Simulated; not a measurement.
# Y2N4Ag2, r2SCAN with spin-orbit coupling: a self-consistent calculation at fixed positions

Program: an electronic-structure code (development build), plane waves with its own PAW datasets. The cell is a known structure type with other elements put in, at an estimated volume. It was generated, and needn't be a real material.

## Input

Lengths are in Å, energies in eV and positions fractional. Keys for the starting density, mixing and convergence are left out.

```yaml
crystal:
  lattice:
    - [1.843996, 3.193891, 0.0]
    - [-1.843996, 3.193891, 0.0]
    - [0.0, 0.0, 11.884075]
  atoms:
    - { symbol: "Y", position: [0.0, 0.0, 0.0] }
    - { symbol: "Y", position: [0.0, 0.0, 0.5] }
    - { symbol: "N", position: [0.3333, 0.3334, 0.0905] }
    - { symbol: "N", position: [0.6666, 0.6667, 0.5905] }
    - { symbol: "N", position: [0.3333, 0.3334, 0.4095] }
    - { symbol: "N", position: [0.6667, 0.6667, 0.9095] }
    - { symbol: Ag, position: [0.3333, 0.3334, 0.25] }
    - { symbol: Ag, position: [0.6666, 0.6667, 0.75] }
kpoints:
  mp_grid: { grid: [6, 6, 2], shift: [0.0, 0.0, 0.5] }
magnetization:
  noncollinear: true
  spin_orbit: true
scf:
  occupations: { method: fermi_dirac }
hamiltonian:
  pseudopotentials: { kind: paw_fr }
  xc: r2scan
basis:
  ecutwfc: 500
```

## Result

- Free energy: -24441.6588 eV per cell, -3055.2074 eV per atom (its zero depends on the PAW datasets)
- Energy extrapolated to zero smearing: -24441.5267 eV per cell
- Valence electrons: 80
- k-points at the start of the run: 36
- Spin: spinor wavefunctions, with every site's spin moment under 0.01 μB

Electrons near each atom are the smooth valence density's integral over a sphere (radii in Å: Y 1.40, N 1.02, Ag 1.40). The spheres may overlap, only waves up to 11 Å⁻¹ are summed, and the values aren't ionic charges.

| Atom | Electrons |
|---|---|
| Y 1 | 8.95 |
| Y 2 | 8.95 |
| N 3 | 4.83 |
| N 4 | 4.83 |
| N 5 | 4.83 |
| N 6 | 4.83 |
| Ag 7 | 18.51 |
| Ag 8 | 18.51 |

Long-wave Fourier components of the smooth valence density, as its integral over the cell times exp(-iG·r), in electrons:

| h k l | d, Å | Re | Im |
|---|---|---|---|
| 0 0 2 | 5.942 | -8.52 | 0.00 |
| 0 1 0 | 3.194 | -9.20 | 0.01 |
| 1 0 0 | 3.194 | -9.20 | -0.01 |
| 1 1 0 | 3.194 | -9.19 | 0.00 |
| 0 1 1 | 3.084 | -28.7 | 0.01 |
| 0 1 -1 | 3.084 | 28.7 | -0.01 |
| 1 0 1 | 3.084 | -28.7 | -0.01 |
| 1 0 -1 | 3.084 | 28.7 | 0.01 |
| 1 1 1 | 3.084 | 28.7 | 0.00 |
| 1 1 -1 | 3.084 | -28.7 | 0.00 |
| 0 0 4 | 2.971 | 26.8 | 0.00 |
| 0 1 2 | 2.813 | 18.9 | 0.00 |
| 0 1 -2 | 2.813 | 18.9 | 0.00 |
| 1 0 2 | 2.813 | 18.9 | 0.00 |

A later search on this cell and these settings reached a state 33 meV per atom lower, so the state above isn't the ground state.
